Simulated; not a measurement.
# BC2H3, a composed functional: a self-consistent calculation at fixed positions

Program: an electronic-structure code (development build), plane waves with its own PAW datasets. The system is an isolated atom, molecule or cluster in a periodic box.

## Input

Lengths are in Å, energies in eV and positions fractional. Keys for the starting density, mixing and convergence are left out.

```yaml
crystal:
  lattice:
    - [12.227595, 0.0, 0.0]
    - [0.0, 11.082309, 0.0]
    - [0.0, 0.0, 10.229535]
  atoms:
    - { symbol: B, position: [0.433952728, 0.556297875, 0.565978678] }
    - { symbol: C, position: [0.524037306, 0.496727076, 0.539502218] }
    - { symbol: C, position: [0.616644593, 0.432747172, 0.513217594] }
    - { symbol: H, position: [0.34720755, 0.616910743, 0.583793125] }
    - { symbol: H, position: [0.652144581, 0.383089257, 0.584974924] }
    - { symbol: H, position: [0.65279245, 0.438862424, 0.415025076] }
kpoints:
  mp_grid: { grid: [1, 1, 1], shift: [0.0, 0.0, 0.0] }
magnetization:
  spin_polarized: false
scf:
  occupations: { method: fermi_dirac }
  lower_state_search: "off"
hamiltonian:
  pseudopotentials: { kind: paw }
  xc:
    exchange: { pbe: { weight: 1.0, kappa: 1.105, mu: 0.2566 } }
    correlation: { pbe: { weight: 1.0, beta: 0.0759 } }
basis:
  ecutwfc: 420
```

## Result

- Free energy: -709.4643 eV per cell, -118.2441 eV per atom (its zero depends on the PAW datasets)
- Energy extrapolated to zero smearing: -709.4639 eV per cell
- Valence electrons: 14
- k-points at the start of the run: 1
- Spin: not polarised

Electrons near each atom are the smooth valence density's integral over a sphere (radii in Å: B 1.15, C 1.06, H 0.66). The spheres may overlap, only waves up to 11 Å⁻¹ are summed, and the values aren't ionic charges.

| Atom | Electrons |
|---|---|
| B 1 | 3.36 |
| C 2 | 4.45 |
| C 3 | 4.51 |
| H 4 | 0.71 |
| H 5 | 0.97 |
| H 6 | 0.86 |

Long-wave Fourier components of the smooth valence density, as its integral over the cell times exp(-iG·r), in electrons:

| h k l | d, Å | Re | Im |
|---|---|---|---|
| 1 0 0 | 12.228 | -11.1 | 2.74 |
| 0 1 0 | 11.082 | -12.3 | -0.98 |
| 0 0 1 | 10.229 | -12.5 | 2.86 |
| 1 1 0 | 8.211 | 12.5 | -1.93 |
| 1 -1 0 | 8.211 | 7.23 | -3.00 |
| 1 0 1 | 7.846 | 10.4 | -5.02 |
| 1 0 -1 | 7.846 | 9.45 | -0.25 |
| 0 1 1 | 7.517 | 10.7 | -1.47 |
| 0 1 -1 | 7.517 | 11.4 | 3.45 |
| 1 1 1 | 6.404 | -11.3 | 4.45 |
| 1 1 -1 | 6.404 | -11.1 | -0.85 |
| 1 -1 1 | 6.404 | -7.20 | 4.48 |
| 1 -1 -1 | 6.404 | -5.86 | 1.39 |
| 2 0 0 | 6.114 | 4.66 | -3.48 |

This state isn't known to be the ground state.
